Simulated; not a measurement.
# ReO6Sr2Ti, r2SCAN +U: a self-consistent calculation at fixed positions

Program: an electronic-structure code (development build), plane waves with its own PAW datasets. The cell is a known structure type with other elements put in, at an estimated volume. It was generated, and needn't be a real material.

## Input

Lengths are in Å, energies in eV and positions fractional. Keys for the starting density, mixing and convergence are left out.

```yaml
crystal:
  lattice:
    - [0.0, 5.53424, 0.0]
    - [5.53424, 0.0, 0.0]
    - [2.76712, 2.76712, -3.970893]
  atoms:
    - { symbol: Re, position: [0.5, 0.5, 0.0], spin: 1.5 }
    - { symbol: O, position: [0.257, 0.257, 0.486] }
    - { symbol: O, position: [0.743, 0.743, 0.514] }
    - { symbol: O, position: [0.2238, 0.2934, 0.0] }
    - { symbol: O, position: [0.2934, 0.7762, 0.0] }
    - { symbol: O, position: [0.7762, 0.7066, 0.0] }
    - { symbol: O, position: [0.7066, 0.2238, 0.0] }
    - { symbol: Sr, position: [0.75, 0.25, 0.5] }
    - { symbol: Sr, position: [0.25, 0.75, 0.5] }
    - { symbol: Ti, position: [0.0, 0.0, 0.0], spin: 0.75 }
kpoints:
  mp_grid: { grid: [4, 4, 5], shift: [0.5, 0.5, 0.5] }
magnetization:
  spin_polarized: true
scf:
  occupations: { method: cold, width: 0.1641 }
hamiltonian:
  pseudopotentials: { kind: paw }
  xc: r2scan
  hubbard:
    projectors: all-electron-ortho-atomic
    sites:
      - { species: Re, l: d, u_eff: 3.14 }
      - { species: Ti, l: d, u_eff: 2.21 }
    double_counting: amf
basis:
  ecutwfc: 500
```

## Result

- Free energy: -23920.0854 eV per cell, -2392.0085 eV per atom (its zero depends on the PAW datasets)
- Energy extrapolated to zero smearing: -23920.0862 eV per cell
- Valence electrons: 83
- k-points at the start of the run: 40
- Spin: collinear
- Total spin moment of the cell: about 0.9 μB

Electrons near each atom are the smooth valence density's integral over a sphere (radii in Å: Re 1.40, O 0.95, Sr 1.40, Ti 1.40). The spheres may overlap, only waves up to 11 Å⁻¹ are summed, and the values aren't ionic charges. The spin moments are the program's own, from other spheres that don't overlap.

| Atom | Electrons | Spin moment, μB |
|---|---|---|
| Re 1 | 14.88 | 0.34 |
| O 2 | 5.81 | 0.03 |
| O 3 | 5.81 | 0.03 |
| O 4 | 5.83 | 0.02 |
| O 5 | 5.83 | 0.03 |
| O 6 | 5.83 | 0.02 |
| O 7 | 5.83 | 0.03 |
| Sr 8 | 8.06 | 0.00 |
| Sr 9 | 8.06 | 0.00 |
| Ti 10 | 11.39 | 0.07 |

Long-wave Fourier components of the smooth valence density, as its integral over the cell times exp(-iG·r), in electrons:

| h k l | d, Å | Re | Im |
|---|---|---|---|
| 0 1 0 | 4.540 | -3.48 | 0.00 |
| 1 0 0 | 4.540 | -3.48 | 0.00 |
| 0 1 1 | 4.540 | -3.48 | 0.00 |
| 1 0 1 | 4.540 | -3.47 | 0.00 |
| 0 0 1 | 3.971 | 17.0 | 0.00 |
| 1 1 1 | 3.913 | 15.9 | 0.00 |
| 1 -1 0 | 3.913 | 15.9 | 0.00 |
| 1 1 0 | 2.787 | 13.3 | 0.00 |
| 1 -1 1 | 2.787 | 13.3 | 0.00 |
| 1 -1 -1 | 2.787 | 13.3 | 0.00 |
| 1 1 2 | 2.787 | 13.3 | 0.00 |
| 0 2 1 | 2.767 | 15.6 | 0.00 |
| 2 0 1 | 2.767 | 15.6 | 0.00 |
| 0 1 2 | 2.388 | -0.14 | 0.00 |

This state isn't known to be the ground state.
